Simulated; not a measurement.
# PbTiO3, a composed functional: a self-consistent calculation at fixed positions

Program: an electronic-structure code (development build), plane waves with its own PAW datasets. The cell is strained, with displaced atoms. It was generated, and needn't be a real material.

## Input

Lengths are in Å, energies in eV and positions fractional. Keys for the starting density, mixing and convergence are left out.

```yaml
crystal:
  lattice:
    - [3.876935, 0.000407, -0.039923]
    - [0.000407, 3.932923, 0.106689]
    - [-0.041287, 0.110334, 4.148908]
  atoms:
    - { symbol: Pb, position: [0.959723, 0.022309, 0.0292] }
    - { symbol: Ti, position: [0.468651, 0.496195, 0.543519], spin: 1.0 }
    - { symbol: O, position: [0.496346, 0.532117, 0.074896] }
    - { symbol: O, position: [0.538515, 0.999611, 0.584869] }
    - { symbol: O, position: [0.005724, 0.603855, 0.561792] }
kpoints:
  mp_grid: { grid: [3, 3, 3], shift: [0, 0, 0] }
magnetization:
  spin_polarized: true
scf:
  occupations: { method: fermi_dirac }
hamiltonian:
  pseudopotentials: { kind: paw }
  xc:
    exchange: pbe
    correlation: pbe
    exx: { coeff: 0.457, omega: 0.224 }
basis:
  ecutwfc: 420
```

## Result

The hybrid ran on the mesh above. Its free energy and density were then corrected to a 5×5×4 mesh, by adding the change that a PBE run showed between the two meshes.

- Free energy: -16116.4246 eV per cell, -3223.2849 eV per atom (its zero depends on the PAW datasets)
- Valence electrons: 44
- k-points at the start of the run: 14
- Spin: collinear, with every site's spin moment under 0.01 μB

Electrons near each atom are the smooth valence density's integral over a sphere (radii in Å: Pb 1.40, Ti 1.40, O 0.95). The spheres may overlap, only waves up to 11 Å⁻¹ are summed, and the values aren't ionic charges.

| Atom | Electrons |
|---|---|
| Pb 1 | 11.76 |
| Ti 2 | 11.57 |
| O 3 | 5.72 |
| O 4 | 5.77 |
| O 5 | 5.78 |

Long-wave Fourier components of the smooth valence density, as the integral over the cell of the density times exp(-iG·r), in electrons:

| h k l | d, Å | Re | Im |
|---|---|---|---|
| 0 0 1 | 4.144 | -3.58 | 2.82 |
| 0 1 0 | 3.929 | -3.18 | 2.68 |
| 1 0 0 | 3.876 | -4.24 | 1.55 |
| 0 1 1 | 2.931 | 8.44 | -2.82 |
| 1 0 -1 | 2.860 | 8.64 | 3.70 |
| 1 0 1 | 2.803 | 8.80 | 0.59 |
| 0 1 -1 | 2.777 | 9.48 | -2.28 |
| 1 1 0 | 2.761 | 9.94 | 5.18 |
| 1 -1 0 | 2.758 | 9.21 | 3.26 |
| 1 -1 -1 | 2.353 | 8.08 | 7.25 |
| 1 1 1 | 2.323 | 7.18 | -8.22 |
| 1 1 -1 | 2.273 | 10.6 | -0.05 |
| 1 -1 1 | 2.243 | 9.16 | -0.96 |
| 0 0 2 | 2.072 | 14.2 | -11.9 |

This state isn't known to be the ground state. A hybrid can settle in a wrong state on a partly filled d or f shell, so these values are doubtful.
